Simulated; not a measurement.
# I4Sc2, PBE: a self-consistent calculation at fixed positions

Program: an electronic-structure code (development build), plane waves with its own PAW datasets. The cell is a known structure type with other elements put in, at an estimated volume. It was generated, and needn't be a real material.

## Input

Lengths are in Å, energies in eV and positions fractional. Keys for the starting density, mixing and convergence are left out.

```yaml
crystal:
  lattice:
    - [0.0, 0.0, 6.258404]
    - [6.248034, 0.0, 0.0]
    - [3.124017, 5.867448, -3.129202]
  atoms:
    - { symbol: I, position: [0.11811, 0.1032, 0.23622] }
    - { symbol: I, position: [0.88189, 0.8968, 0.76378] }
    - { symbol: I, position: [0.38189, 0.33942, 0.76378] }
    - { symbol: I, position: [0.61811, 0.66058, 0.23622] }
    - { symbol: Sc, position: [0.25, 0.0, 0.0] }
    - { symbol: Sc, position: [0.75, 0.0, 0.0] }
kpoints:
  mp_grid: { grid: [3, 3, 3], shift: [0.0, 0.0, 0.5] }
magnetization:
  spin_polarized: false
scf:
  occupations: { method: fermi_dirac }
  lower_state_search: "off"
hamiltonian:
  pseudopotentials: { kind: paw }
  xc: pbe
basis:
  ecutwfc: 420
```

## Result

- Free energy: -34325.8456 eV per cell, -5720.9743 eV per atom (its zero depends on the PAW datasets)
- Energy extrapolated to zero smearing: -34325.7509 eV per cell
- Valence electrons: 90
- k-points at the start of the run: 8
- Spin: not polarised

Electrons near each atom are the smooth valence density's integral over a sphere (radii in Å: I 1.40, Sc 1.40). The spheres may overlap, only waves up to 11 Å⁻¹ are summed, and the values aren't ionic charges.

| Atom | Electrons |
|---|---|
| I 1 | 15.31 |
| I 2 | 15.31 |
| I 3 | 15.31 |
| I 4 | 15.31 |
| Sc 5 | 10.23 |
| Sc 6 | 10.23 |

Long-wave Fourier components of the smooth valence density, as its integral over the cell times exp(-iG·r), in electrons:

| h k l | d, Å | Re | Im |
|---|---|---|---|
| 0 0 1 | 5.867 | 23.6 | 0.00 |
| 0 1 0 | 5.515 | 25.7 | 0.00 |
| 0 1 1 | 5.515 | 25.7 | 0.00 |
| 1 1 1 | 3.531 | -45.1 | 0.00 |
| 1 1 -1 | 3.531 | 45.1 | 0.00 |
| 1 -1 0 | 3.531 | 45.1 | 0.00 |
| 1 -1 -2 | 3.531 | -45.1 | 0.00 |
| 0 1 -1 | 3.316 | 9.16 | 0.00 |
| 0 1 2 | 3.316 | 9.16 | 0.00 |
| 2 0 -1 | 3.129 | 28.8 | 0.00 |
| 0 2 1 | 3.124 | -25.7 | 0.00 |
| 0 0 2 | 2.934 | -26.3 | 0.00 |
| 2 0 0 | 2.761 | -8.51 | 0.00 |
| 2 0 -2 | 2.761 | -8.51 | 0.00 |

This state isn't known to be the ground state.
